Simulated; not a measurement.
# Al2Ir2, PBE: a self-consistent calculation at fixed positions

Program: an electronic-structure code (development build), plane waves with its own PAW datasets. The cell is a known structure type with other elements put in, then strained and with its atoms displaced. It was generated, and needn't be a real material.

## Input

Lengths are in Å, energies in eV and positions fractional. Keys for the starting density, mixing and convergence are left out.

```yaml
crystal:
  lattice:
    - [3.461191, 0.024575, -0.027094]
    - [-1.709312, 3.03463, 0.013564]
    - [-0.037768, 2.7e-05, 4.806505]
  atoms:
    - { symbol: Al, position: [0.347548, 0.701043, 0.253051] }
    - { symbol: Al, position: [0.651187, 0.348774, 0.715208] }
    - { symbol: Ir, position: [0.980096, 0.03673, 0.021767] }
    - { symbol: Ir, position: [0.055618, 0.032214, 0.471631] }
kpoints:
  mp_grid: { grid: [6, 6, 4], shift: [0.5, 0.0, 0.5] }
magnetization:
  spin_polarized: false
scf:
  occupations: { method: fermi_dirac }
  lower_state_search: "off"
hamiltonian:
  pseudopotentials: { kind: paw }
  xc: pbe
basis:
  ecutwfc: 420
```

## Result

- Free energy: -24941.9008 eV per cell, -6235.4752 eV per atom (its zero depends on the PAW datasets)
- Energy extrapolated to zero smearing: -24941.8691 eV per cell
- Valence electrons: 40
- k-points at the start of the run: 72
- Spin: not polarised

Electrons near each atom are the smooth valence density's integral over a sphere (radii in Å: Al 1.40, Ir 1.40). The spheres may overlap, only waves up to 11 Å⁻¹ are summed, and the values aren't ionic charges.

| Atom | Electrons |
|---|---|
| Al 1 | 4.03 |
| Al 2 | 3.36 |
| Ir 3 | 17.03 |
| Ir 4 | 17.30 |

Long-wave Fourier components of the smooth valence density, as its integral over the cell times exp(-iG·r), in electrons:

| h k l | d, Å | Re | Im |
|---|---|---|---|
| 0 0 1 | 4.806 | -0.29 | -4.33 |
| 0 1 0 | 3.047 | 19.4 | -4.27 |
| 1 0 0 | 3.027 | 18.8 | -2.28 |
| 1 -1 0 | 2.991 | 18.7 | 1.93 |
| 1 0 -1 | 2.578 | 1.24 | 6.49 |
| 0 1 1 | 2.573 | -0.17 | -2.85 |
| 0 1 -1 | 2.573 | 0.19 | 2.47 |
| 1 -1 -1 | 2.555 | -0.92 | 6.68 |
| 1 0 1 | 2.546 | -0.14 | 1.33 |
| 1 -1 1 | 2.524 | 0.09 | 1.68 |
| 0 0 2 | 2.403 | 14.4 | 0.50 |
| 1 0 -2 | 1.895 | 8.42 | -1.38 |
| 0 1 2 | 1.887 | 9.37 | -1.68 |
| 0 1 -2 | 1.887 | 9.23 | -2.42 |

This state isn't known to be the ground state.
